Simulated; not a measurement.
# Hf4Co8, PBE: a self-consistent calculation at fixed positions

Program: an electronic-structure code (development build), plane waves with its own PAW datasets. The cell is a slab in vacuum. It was generated, and needn't be a real material.

## Input

Lengths are in Å, energies in eV and positions fractional. Keys for the starting density, mixing and convergence are left out.

```yaml
crystal:
  lattice:
    - [4.765018, 0.0, 0.0]
    - [-2.765491, 8.190575, 0.0]
    - [0.0, 0.0, 14.140307]
  atoms:
    - { symbol: Hf, position: [0.21974, 0.614702, 0.115235] }
    - { symbol: Hf, position: [0.514622, 0.177986, 0.269908] }
    - { symbol: Hf, position: [0.416792, 0.995288, 0.080306] }
    - { symbol: Hf, position: [0.701575, 0.537296, 0.21771] }
    - { symbol: Co, position: [0.671344, 0.53601, 0.027886] }
    - { symbol: Co, position: [0.000127, 0.107638, 0.174928] }
    - { symbol: Co, position: [0.830978, 0.305971, 0.095489] }
    - { symbol: Co, position: [0.130173, 0.873051, 0.244835] }
    - { symbol: Co, position: [0.313949, 0.314014, 0.102132] }
    - { symbol: Co, position: [0.597546, 0.849661, 0.245823] }
    - { symbol: Co, position: [0.829542, 0.821686, 0.102425] }
    - { symbol: Co, position: [0.130761, 0.348053, 0.234379] }
kpoints:
  mp_grid: { grid: [4, 3, 1], shift: [0.0, 0.0, 0.0] }
magnetization:
  spin_polarized: false
scf:
  occupations: { method: fermi_dirac }
  lower_state_search: "off"
hamiltonian:
  pseudopotentials: { kind: paw }
  xc: pbe
basis:
  ecutwfc: 420
```

## Result

- Free energy: -103885.8813 eV per cell, -8657.1568 eV per atom (its zero depends on the PAW datasets)
- Energy extrapolated to zero smearing: -103885.5310 eV per cell
- Valence electrons: 240
- k-points at the start of the run: 7
- Spin: not polarised

Electrons near each atom are the smooth valence density's integral over a sphere (radii in Å: Hf 1.40, Co 1.39). The spheres may overlap, only waves up to 11 Å⁻¹ are summed, and the values aren't ionic charges.

| Atom | Electrons |
|---|---|
| Hf 1 | 24.01 |
| Hf 2 | 23.86 |
| Hf 3 | 23.81 |
| Hf 4 | 24.03 |
| Co 5 | 16.51 |
| Co 6 | 17.19 |
| Co 7 | 16.86 |
| Co 8 | 16.71 |
| Co 9 | 17.24 |
| Co 10 | 16.62 |
| Co 11 | 16.73 |
| Co 12 | 17.14 |

Long-wave Fourier components of the smooth valence density, as its integral over the cell times exp(-iG·r), in electrons:

| h k l | d, Å | Re | Im |
|---|---|---|---|
| 0 0 1 | 14.140 | 111 | -177 |
| 0 1 0 | 8.191 | -3.68 | -9.92 |
| 0 1 1 | 7.088 | -23.1 | -2.50 |
| 0 1 -1 | 7.088 | -1.97 | 6.15 |
| 0 0 2 | 7.070 | -56.7 | -117 |
| 0 1 2 | 5.352 | -12.6 | 18.5 |
| 0 1 -2 | 5.352 | -14.3 | 0.39 |
| 0 0 3 | 4.713 | -38.6 | -5.24 |
| 1 -1 0 | 4.629 | 2.77 | -19.2 |
| 1 0 0 | 4.515 | -17.3 | 2.75 |
| 1 -1 1 | 4.399 | -9.05 | -7.69 |
| 1 -1 -1 | 4.399 | 11.8 | -1.40 |
| 1 0 1 | 4.301 | -4.99 | 9.26 |
| 1 0 -1 | 4.301 | -2.70 | -7.59 |

This state isn't known to be the ground state.
